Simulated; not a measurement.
# SrScTe2, r2SCAN: a self-consistent calculation at fixed positions

Program: an electronic-structure code (development build), plane waves with its own PAW datasets. The cell is a known structure type with other elements put in, at an estimated volume, with no exact symmetry. It was generated, and needn't be a real material.

## Input

Lengths are in Å, energies in eV and positions fractional. Keys for the starting density, mixing and convergence are left out.

```yaml
crystal:
  lattice:
    - [4.44217296, 0.04758701, -0.06825147]
    - [-2.17987544, 3.79890384, 0.03476902]
    - [-2.3287858, 1.25176109, 7.8864232]
  atoms:
    - { symbol: Sr, position: [0.97585, 0.00394, 0.998395] }
    - { symbol: Sc, position: [0.481545, 0.513196, 0.516941] }
    - { symbol: Te, position: [0.225432, 0.676174, 0.705561] }
    - { symbol: Te, position: [0.704681, 0.187272, 0.286366] }
kpoints:
  mp_grid: { grid: [5, 5, 3], shift: [0.5, 0.5, 0.5] }
magnetization:
  spin_polarized: false
scf:
  occupations: { method: fermi_dirac }
  lower_state_search: "off"
hamiltonian:
  pseudopotentials: { kind: paw }
  xc: r2scan
basis:
  ecutwfc: 500
```

## Result

- Free energy: -19690.9995 eV per cell, -4922.7499 eV per atom (its zero depends on the PAW datasets)
- Energy extrapolated to zero smearing: -19690.9482 eV per cell
- Valence electrons: 53
- k-points at the start of the run: 38
- Spin: not polarised

Electrons near each atom are the smooth valence density's integral over a sphere (radii in Å: Sr 1.40, Sc 1.40, Te 1.40). The spheres may overlap, only waves up to 11 Å⁻¹ are summed, and the values aren't ionic charges.

| Atom | Electrons |
|---|---|
| Sr 1 | 7.99 |
| Sc 2 | 9.43 |
| Te 3 | 14.30 |
| Te 4 | 14.21 |

Long-wave Fourier components of the smooth valence density, as its integral over the cell times exp(-iG·r), in electrons:

| h k l | d, Å | Re | Im |
|---|---|---|---|
| 0 0 1 | 7.849 | -8.63 | 0.92 |
| 0 0 2 | 3.925 | -6.86 | -2.52 |
| 1 0 0 | 3.808 | -3.11 | -0.30 |
| 0 1 0 | 3.772 | -2.31 | 0.15 |
| 1 -1 -1 | 3.771 | 6.26 | -3.12 |
| 1 0 -1 | 3.711 | -7.98 | -1.65 |
| 0 1 1 | 3.636 | -6.20 | -10.8 |
| 1 -1 0 | 3.592 | -8.69 | 6.96 |
| 1 -1 -2 | 3.235 | 26.9 | -0.76 |
| 0 1 -1 | 3.204 | 29.4 | 7.59 |
| 1 0 1 | 3.198 | 30.4 | 5.59 |
| 1 0 -2 | 3.032 | 8.78 | 0.29 |
| 0 1 2 | 2.969 | 7.14 | 6.28 |
| 1 -1 1 | 2.921 | 0.98 | -0.30 |

This state isn't known to be the ground state.
